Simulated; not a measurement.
# UO2, a composed functional: a self-consistent calculation at fixed positions

Program: an electronic-structure code (development build), plane waves with its own PAW datasets. The cell is a known structure type with other elements put in, at an estimated volume. It was generated, and needn't be a real material.

## Input

Lengths are in Å, energies in eV and positions fractional. Keys for the starting density, mixing and convergence are left out.

```yaml
crystal:
  lattice:
    - [0.0, 2.758478, 2.758478]
    - [2.758478, 0.0, 2.758478]
    - [2.758478, 2.758478, 0.0]
  atoms:
    - { symbol: U, position: [0.0, 0.0, 0.0] }
    - { symbol: O, position: [0.25, 0.25, 0.25] }
    - { symbol: O, position: [0.75, 0.75, 0.75] }
kpoints:
  mp_grid: { grid: [6, 6, 6], shift: [0.0, 0.0, 0.0] }
magnetization:
  spin_polarized: false
scf:
  occupations: { method: fermi_dirac }
  lower_state_search: standard
hamiltonian:
  pseudopotentials: { kind: paw }
  xc: { exchange: r2scan, correlation: pbe }
basis:
  ecutwfc: 500
```

## Result

- Free energy: -15239.0241 eV per cell, -5079.6747 eV per atom (its zero depends on the PAW datasets)
- Energy extrapolated to zero smearing: -15238.9532 eV per cell
- Valence electrons: 26
- k-points at the start of the run: 112 (the crystal's symmetry wasn't imposed)
- Spin: not polarised

Electrons near each atom are the smooth valence density's integral over a sphere (radii in Å: U 1.40, O 0.95). The spheres may overlap, only waves up to 11 Å⁻¹ are summed, and the values aren't ionic charges.

| Atom | Electrons |
|---|---|
| U 1 | 10.82 |
| O 2 | 5.76 |
| O 3 | 5.76 |

Long-wave Fourier components of the smooth valence density, as the integral over the cell of the density times exp(-iG·r), in electrons:

| h k l | d, Å | Re | Im |
|---|---|---|---|
| 0 0 1 | 3.185 | 6.01 | 0.00 |
| 0 1 0 | 3.185 | 6.01 | 0.00 |
| 1 0 0 | 3.185 | 6.01 | 0.00 |
| 1 1 1 | 3.185 | 6.01 | 0.00 |
| 0 1 1 | 2.759 | -3.85 | 0.00 |
| 1 0 1 | 2.759 | -3.85 | 0.00 |
| 1 1 0 | 2.759 | -3.88 | 0.00 |
| 1 2 1 | 1.950 | 7.74 | 0.00 |
| 2 1 1 | 1.950 | 7.74 | 0.00 |
| 0 1 -1 | 1.950 | 7.74 | 0.00 |
| 1 0 -1 | 1.950 | 7.74 | 0.00 |
| 1 1 2 | 1.950 | 7.74 | 0.00 |
| 1 -1 0 | 1.950 | 7.74 | 0.00 |
| 0 1 2 | 1.663 | 0.84 | 0.00 |

This state isn't known to be the ground state.
